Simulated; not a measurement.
# SeMo, r2SCAN: a self-consistent calculation at fixed positions

Program: an electronic-structure code (development build), plane waves with its own PAW datasets. The cell is a crystal's, with a point defect. It was generated, and needn't be a real material.

## Input

Lengths are in Å, energies in eV and positions fractional. Keys for the starting density, mixing and convergence are left out.

```yaml
crystal:
  lattice:
    - [3.27451, 0.002811, 0.002039]
    - [-1.63482, 2.842426, -0.0114]
    - [-1.632439, 0.923003, 6.480283]
  atoms:
    - { symbol: Se, position: [0.725158, 0.222177, 0.232958] }
    - { symbol: Mo, position: [0.354037, 0.681993, 0.037167] }
kpoints:
  mp_grid: { grid: [6, 6, 3], shift: [0.5, 0.0, 0.5] }
magnetization:
  spin_polarized: false
scf:
  occupations: { method: fermi_dirac }
  lower_state_search: "off"
hamiltonian:
  pseudopotentials: { kind: paw }
  xc: r2scan
basis:
  ecutwfc: 500
```

## Result

- Free energy: -10443.4882 eV per cell, -5221.7441 eV per atom (its zero depends on the PAW datasets)
- Energy extrapolated to zero smearing: -10443.4605 eV per cell
- Valence electrons: 30
- k-points at the start of the run: 54
- Spin: not polarised

Electrons near each atom are the smooth valence density's integral over a sphere (radii in Å: Se 1.40, Mo 1.40). The spheres may overlap, only waves up to 11 Å⁻¹ are summed, and the values aren't ionic charges.

| Atom | Electrons |
|---|---|
| Se 1 | 15.80 |
| Mo 2 | 13.03 |

Long-wave Fourier components of the smooth valence density, as its integral over the cell times exp(-iG·r), in electrons:

| h k l | d, Å | Re | Im |
|---|---|---|---|
| 0 0 1 | 6.485 | 13.3 | -17.3 |
| 0 0 2 | 3.242 | -3.63 | -6.36 |
| 0 1 0 | 2.817 | -1.19 | -3.79 |
| 1 0 0 | 2.809 | -6.03 | 4.71 |
| 1 -1 -1 | 2.804 | -6.09 | -5.07 |
| 1 0 -1 | 2.728 | -12.9 | -6.85 |
| 1 -1 0 | 2.726 | -13.4 | 6.34 |
| 0 1 1 | 2.724 | -11.0 | 3.98 |
| 0 1 -1 | 2.463 | 5.59 | 5.41 |
| 1 0 1 | 2.450 | 4.26 | -1.26 |
| 1 -1 -2 | 2.445 | 4.08 | 1.18 |
| 1 -1 1 | 2.297 | -2.05 | 14.2 |
| 1 0 -2 | 2.297 | -1.41 | -14.3 |
| 0 1 2 | 2.288 | -3.03 | 13.6 |

This state isn't known to be the ground state.
